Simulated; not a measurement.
# SmAs, r2SCAN: a self-consistent calculation at fixed positions

Program: an electronic-structure code (development build), plane waves with its own PAW datasets. The cell is a known structure type with other elements put in, then strained and with its atoms displaced. It was generated, and needn't be a real material.

## Input

Lengths are in Å, energies in eV and positions fractional. Keys for the starting density, mixing and convergence are left out.

```yaml
crystal:
  lattice:
    - [0.006273, 2.925938, 2.925839]
    - [2.925543, 0.004696, 2.927416]
    - [2.928265, 2.930237, 0.001975]
  atoms:
    - { symbol: Sm, position: [0.968135, 0.026384, 0.001312] }
    - { symbol: As, position: [0.461288, 0.523882, 0.531382] }
kpoints:
  mp_grid: { grid: [5, 5, 5], shift: [0.0, 0.0, 0.5] }
magnetization:
  spin_polarized: false
scf:
  occupations: { method: fermi_dirac }
  lower_state_search: standard
hamiltonian:
  pseudopotentials: { kind: paw }
  xc: r2scan
basis:
  ecutwfc: 500
```

## Result

- Free energy: -13120.8732 eV per cell, -6560.4366 eV per atom (its zero depends on the PAW datasets)
- Energy extrapolated to zero smearing: -13120.7885 eV per cell
- Valence electrons: 31
- k-points at the start of the run: 63
- Spin: not polarised

Electrons near each atom are the smooth valence density's integral over a sphere (radii in Å: Sm 1.40, As 1.40). The spheres may overlap, only waves up to 11 Å⁻¹ are summed, and the values aren't ionic charges.

| Atom | Electrons |
|---|---|
| Sm 1 | 13.70 |
| As 2 | 14.30 |

Long-wave Fourier components of the smooth valence density, as the integral over the cell of the density times exp(-iG·r), in electrons:

| h k l | d, Å | Re | Im |
|---|---|---|---|
| 1 1 1 | 3.382 | -1.28 | 1.40 |
| 0 0 1 | 3.380 | -1.10 | 2.08 |
| 0 1 0 | 3.375 | -1.35 | 0.05 |
| 1 0 0 | 3.373 | -1.21 | -0.73 |
| 1 0 1 | 2.926 | 18.2 | 2.06 |
| 1 1 0 | 2.926 | 18.3 | 1.22 |
| 0 1 1 | 2.924 | 17.6 | -4.86 |
| 1 1 2 | 2.071 | 12.4 | -2.08 |
| 1 2 1 | 2.069 | 12.5 | -2.60 |
| 2 1 1 | 2.069 | 12.5 | 2.23 |
| 0 1 -1 | 2.069 | 12.7 | -0.50 |
| 1 0 -1 | 2.067 | 11.9 | 4.24 |
| 1 -1 0 | 2.065 | 11.8 | 4.74 |
| 2 1 2 | 1.766 | -2.25 | 1.23 |

This state isn't known to be the ground state. Spin polarisation was switched off, and a magnetic state may lie much lower.
